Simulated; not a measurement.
# Rb2Cu2Cl6, a composed functional: a self-consistent calculation at fixed positions

Program: an electronic-structure code (development build), plane waves with its own PAW datasets. The cell is a known structure type with other elements put in, at an estimated volume. It was generated, and needn't be a real material.

## Input

Lengths are in Å, energies in eV and positions fractional. Keys for the starting density, mixing and convergence are left out.

```yaml
crystal:
  lattice:
    - [7.1169292, 0.0, 0.0]
    - [-3.5584641, 6.16344335, 0.0]
    - [0.0, 0.0, 5.89918122]
  atoms:
    - { symbol: Rb, position: [0.3333, 0.6667, 0.75] }
    - { symbol: Rb, position: [0.6666, 0.3333, 0.25] }
    - { symbol: Cu, position: [0.0, 0.0, 0.0] }
    - { symbol: Cu, position: [0.0, 0.0, 0.5] }
    - { symbol: Cl, position: [0.15346, 0.30692, 0.25] }
    - { symbol: Cl, position: [0.84654, 0.15346, 0.75] }
    - { symbol: Cl, position: [0.69308, 0.84654, 0.25] }
    - { symbol: Cl, position: [0.84654, 0.69308, 0.75] }
    - { symbol: Cl, position: [0.15346, 0.84654, 0.25] }
    - { symbol: Cl, position: [0.30692, 0.15346, 0.75] }
kpoints:
  mp_grid: { grid: [3, 3, 3], shift: [0.0, 0.0, 0.0] }
magnetization:
  spin_polarized: false
scf:
  occupations: { method: fermi_dirac }
  lower_state_search: "off"
hamiltonian:
  pseudopotentials: { kind: paw }
  xc: { exchange: pbe, correlation: vwn5 }
basis:
  ecutwfc: 420
```

## Result

- Free energy: -26532.8794 eV per cell, -2653.2879 eV per atom (its zero depends on the PAW datasets)
- Energy extrapolated to zero smearing: -26532.7153 eV per cell
- Valence electrons: 98
- k-points at the start of the run: 8
- Spin: not polarised

Electrons near each atom are the smooth valence density's integral over a sphere (radii in Å: Rb 1.40, Cu 1.40, Cl 1.28). The spheres may overlap, only waves up to 11 Å⁻¹ are summed, and the values aren't ionic charges.

| Atom | Electrons |
|---|---|
| Rb 1 | 7.45 |
| Rb 2 | 7.45 |
| Cu 3 | 18.51 |
| Cu 4 | 18.51 |
| Cl 5 | 6.27 |
| Cl 6 | 6.27 |
| Cl 7 | 6.27 |
| Cl 8 | 6.27 |
| Cl 9 | 6.27 |
| Cl 10 | 6.27 |

Long-wave Fourier components of the smooth valence density, as its integral over the cell times exp(-iG·r), in electrons:

| h k l | d, Å | Re | Im |
|---|---|---|---|
| 0 1 0 | 6.163 | 37.4 | 0.00 |
| 1 -1 0 | 6.163 | 37.4 | 0.00 |
| 1 0 0 | 6.163 | 37.4 | 0.00 |
| 0 1 1 | 4.262 | -2.98 | 0.00 |
| 0 1 -1 | 4.262 | 2.98 | 0.00 |
| 1 -1 1 | 4.262 | -2.98 | 0.00 |
| 1 -1 -1 | 4.262 | 2.98 | 0.00 |
| 1 0 1 | 4.262 | 2.98 | 0.00 |
| 1 0 -1 | 4.262 | -2.98 | 0.00 |
| 1 -2 0 | 3.558 | 32.7 | 0.00 |
| 1 1 0 | 3.558 | 32.7 | 0.00 |
| 2 -1 0 | 3.558 | 32.7 | 0.01 |
| 0 2 0 | 3.082 | 14.3 | 0.00 |
| 2 -2 0 | 3.082 | 14.3 | 0.00 |

This state isn't known to be the ground state.
